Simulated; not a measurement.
# GaNiF6, PBE: a self-consistent calculation at fixed positions

Program: an electronic-structure code (development build), plane waves with its own PAW datasets. The cell is a known structure type with other elements put in, then strained and with its atoms displaced. It was generated, and needn't be a real material.

## Input

Lengths are in Å, energies in eV and positions fractional. Keys for the starting density, mixing and convergence are left out.

```yaml
crystal:
  lattice:
    - [2.438879, 4.251952, 0.004153]
    - [-2.460479, 4.264423, -0.021974]
    - [0.030602, -2.848004, 4.368094]
  atoms:
    - { symbol: Ga, position: [0.454427, 0.534007, 0.491732] }
    - { symbol: Ni, position: [0.952571, 0.036789, 0.002655] }
    - { symbol: F, position: [0.240611, 0.598592, 0.738029] }
    - { symbol: F, position: [0.913551, 0.200968, 0.77701] }
    - { symbol: F, position: [0.608361, 0.911504, 0.76893] }
    - { symbol: F, position: [0.7559, 0.408907, 0.237348] }
    - { symbol: F, position: [0.127015, 0.749756, 0.216664] }
    - { symbol: F, position: [0.385465, 0.085841, 0.192555] }
kpoints:
  mp_grid: { grid: [5, 5, 4], shift: [0.5, 0.0, 0.0] }
magnetization:
  spin_polarized: false
scf:
  occupations: { method: fermi_dirac }
  lower_state_search: "off"
hamiltonian:
  pseudopotentials: { kind: paw }
  xc: pbe
basis:
  ecutwfc: 420
```

## Result

- Free energy: -14470.4831 eV per cell, -1808.8104 eV per atom (its zero depends on the PAW datasets)
- Energy extrapolated to zero smearing: -14470.4053 eV per cell
- Valence electrons: 73
- k-points at the start of the run: 51
- Spin: not polarised

Electrons near each atom are the smooth valence density's integral over a sphere (radii in Å: Ga 1.40, Ni 1.38, F 0.96). The spheres may overlap, only waves up to 11 Å⁻¹ are summed, and the values aren't ionic charges.

| Atom | Electrons |
|---|---|
| Ga 1 | 12.54 |
| Ni 2 | 19.78 |
| F 3 | 6.70 |
| F 4 | 6.79 |
| F 5 | 6.75 |
| F 6 | 6.75 |
| F 7 | 6.77 |
| F 8 | 6.67 |

Long-wave Fourier components of the smooth valence density, as its integral over the cell times exp(-iG·r), in electrons:

| h k l | d, Å | Re | Im |
|---|---|---|---|
| 0 0 1 | 4.362 | 10.2 | -0.40 |
| 1 1 -1 | 4.054 | 7.69 | 0.09 |
| 1 0 0 | 4.040 | 5.24 | 0.06 |
| 0 1 0 | 4.034 | 6.79 | -0.64 |
| 0 1 -1 | 3.586 | 27.1 | -8.67 |
| 1 1 0 | 3.562 | 26.8 | 1.53 |
| 1 0 -1 | 3.545 | 25.1 | 5.59 |
| 1 1 -2 | 2.599 | 15.3 | -0.04 |
| 1 0 1 | 2.599 | 17.0 | 6.44 |
| 0 1 1 | 2.580 | 21.2 | -3.35 |
| 1 2 -1 | 2.462 | 1.43 | -3.84 |
| 2 1 -1 | 2.451 | 9.78 | 7.55 |
| 1 -1 0 | 2.450 | 4.07 | 11.0 |
| 0 1 -2 | 2.241 | 2.18 | -0.69 |

This state isn't known to be the ground state.
